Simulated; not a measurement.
# K2Al2Si8, r2SCAN: a self-consistent calculation at fixed positions

Program: an electronic-structure code (development build), plane waves with its own PAW datasets. The cell is a known structure type with other elements put in, at an estimated volume. It was generated, and needn't be a real material.

## Input

Lengths are in Å, energies in eV and positions fractional. Keys for the starting density, mixing and convergence are left out.

```yaml
crystal:
  lattice:
    - [5.270206, 0.0, 0.0]
    - [0.0, 5.270206, 0.0]
    - [0.0, 0.0, 6.461015]
  atoms:
    - { symbol: K, position: [0.0, 0.5, 0.5] }
    - { symbol: K, position: [0.5, 0.0, 0.5] }
    - { symbol: Al, position: [0.0, 0.0, 0.0] }
    - { symbol: Al, position: [0.5, 0.5, 0.0] }
    - { symbol: Si, position: [0.237, 0.737, 0.0] }
    - { symbol: Si, position: [0.263, 0.237, 0.0] }
    - { symbol: Si, position: [0.763, 0.263, 0.0] }
    - { symbol: Si, position: [0.737, 0.763, 0.0] }
    - { symbol: Si, position: [0.0, 0.0, 0.273] }
    - { symbol: Si, position: [0.5, 0.5, 0.727] }
    - { symbol: Si, position: [0.0, 0.0, 0.727] }
    - { symbol: Si, position: [0.5, 0.5, 0.273] }
kpoints:
  mp_grid: { grid: [4, 4, 3], shift: [0.5, 0.5, 0.5] }
magnetization:
  spin_polarized: false
scf:
  occupations: { method: fermi_dirac, width: 0.0547 }
  lower_state_search: "off"
hamiltonian:
  pseudopotentials: { kind: paw }
  xc: r2scan
basis:
  ecutwfc: 500
```

## Result

- Free energy: -9233.6072 eV per cell, -769.4673 eV per atom (its zero depends on the PAW datasets)
- Energy extrapolated to zero smearing: -9233.5936 eV per cell
- Valence electrons: 56
- k-points at the start of the run: 6
- Spin: not polarised

Electrons near each atom are the smooth valence density's integral over a sphere (radii in Å: K 1.40, Al 1.40, Si 1.40). The spheres may overlap, only waves up to 11 Å⁻¹ are summed, and the values aren't ionic charges.

| Atom | Electrons |
|---|---|
| K 1 | 8.03 |
| K 2 | 8.03 |
| Al 3 | 5.98 |
| Al 4 | 5.98 |
| Si 5 | 4.39 |
| Si 6 | 4.39 |
| Si 7 | 4.39 |
| Si 8 | 4.39 |
| Si 9 | 3.91 |
| Si 10 | 3.91 |
| Si 11 | 3.91 |
| Si 12 | 3.91 |

Long-wave Fourier components of the smooth valence density, as its integral over the cell times exp(-iG·r), in electrons:

| h k l | d, Å | Re | Im |
|---|---|---|---|
| 0 0 1 | 6.461 | -0.27 | 0.00 |
| 1 1 0 | 3.727 | -2.13 | 0.00 |
| 1 -1 0 | 3.727 | -2.13 | 0.00 |
| 0 0 2 | 3.231 | 12.8 | 0.00 |
| 1 1 1 | 3.228 | 11.8 | 0.00 |
| 1 1 -1 | 3.228 | 11.8 | 0.00 |
| 1 -1 1 | 3.228 | 11.8 | 0.00 |
| 1 -1 -1 | 3.228 | 11.8 | 0.00 |
| 0 2 0 | 2.635 | 9.75 | 0.00 |
| 2 0 0 | 2.635 | 9.75 | 0.00 |
| 1 1 2 | 2.441 | -9.46 | 0.00 |
| 1 1 -2 | 2.441 | -9.46 | 0.00 |
| 1 -1 2 | 2.441 | -9.46 | 0.00 |
| 1 -1 -2 | 2.441 | -9.46 | 0.00 |

This state isn't known to be the ground state.
